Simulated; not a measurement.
# Cs2Y2Cd2Se6, r2SCAN: a self-consistent calculation at fixed positions

Program: an electronic-structure code (development build), plane waves with its own PAW datasets. The cell is a slab in vacuum. It was generated, and needn't be a real material.

## Input

Lengths are in Å, energies in eV and positions fractional. Keys for the starting density, mixing and convergence are left out.

```yaml
crystal:
  lattice:
    - [8.531347, 0.0, 0.0]
    - [-0.539189, 11.173264, 0.0]
    - [0.0, 0.0, 20.59190367]
  atoms:
    - { symbol: Cs, position: [0.602891, 0.746993, 0.51227299] }
    - { symbol: Cs, position: [0.494537, 0.245364, 0.41278359] }
    - { symbol: "Y", position: [0.076813, 0.984695, 0.56444262] }
    - { symbol: "Y", position: [0.101349, 0.489631, 0.58139899] }
    - { symbol: Cd, position: [0.110045, 0.754691, 0.46772142] }
    - { symbol: Cd, position: [0.932259, 0.25349, 0.46746886] }
    - { symbol: Se, position: [0.272913, 0.947174, 0.43678603] }
    - { symbol: Se, position: [0.815134, 0.46296, 0.49086231] }
    - { symbol: Se, position: [0.811865, 0.025593, 0.49583454] }
    - { symbol: Se, position: [0.259353, 0.534604, 0.44914938] }
    - { symbol: Se, position: [0.995188, 0.752038, 0.58721641] }
    - { symbol: Se, position: [0.207389, 0.257766, 0.55866149] }
kpoints:
  mp_grid: { grid: [2, 2, 1], shift: [0.5, 0.5, 0.0] }
magnetization:
  spin_polarized: false
scf:
  occupations: { method: gaussian, width: 0.0266 }
  lower_state_search: "off"
hamiltonian:
  pseudopotentials: { kind: paw }
  xc: r2scan
efield:
  axis: 3
  dipole_correction: true
basis:
  ecutwfc: 500
```

## Result

- Free energy: -68507.3430 eV per cell, -5708.9453 eV per atom (its zero depends on the PAW datasets)
- Energy extrapolated to zero smearing: -68507.3430 eV per cell
- Valence electrons: 176
- k-points at the start of the run: 2
- Spin: not polarised

Electrons near each atom are the smooth valence density's integral over a sphere (radii in Å: Cs 1.40, Y 1.40, Cd 1.40, Se 1.40). The spheres may overlap, only waves up to 11 Å⁻¹ are summed, and the values aren't ionic charges.

| Atom | Electrons |
|---|---|
| Cs 1 | 6.68 |
| Cs 2 | 6.66 |
| Y 3 | 8.74 |
| Y 4 | 8.64 |
| Cd 5 | 18.65 |
| Cd 6 | 18.55 |
| Se 7 | 14.92 |
| Se 8 | 14.91 |
| Se 9 | 14.99 |
| Se 10 | 14.86 |
| Se 11 | 15.08 |
| Se 12 | 14.96 |

Long-wave Fourier components of the smooth valence density, as its integral over the cell times exp(-iG·r), in electrons:

| h k l | d, Å | Re | Im |
|---|---|---|---|
| 0 0 1 | 20.592 | -164 | -0.99 |
| 0 1 0 | 11.173 | -0.58 | 2.76 |
| 0 0 2 | 10.296 | 132 | 4.10 |
| 0 1 1 | 9.821 | -3.74 | -3.65 |
| 0 1 -1 | 9.821 | 4.80 | -0.33 |
| 1 0 0 | 8.521 | 62.3 | -26.6 |
| 1 0 1 | 7.874 | -59.8 | 36.2 |
| 1 0 -1 | 7.874 | -56.8 | 8.54 |
| 0 1 2 | 7.572 | 5.33 | 2.19 |
| 0 1 -2 | 7.572 | -6.24 | -2.28 |
| 1 -1 0 | 6.939 | -14.0 | -4.82 |
| 0 0 3 | 6.864 | -89.3 | -10.3 |
| 1 1 0 | 6.623 | 12.7 | 9.03 |
| 1 -1 1 | 6.576 | 14.8 | 15.0 |

This state isn't known to be the ground state.
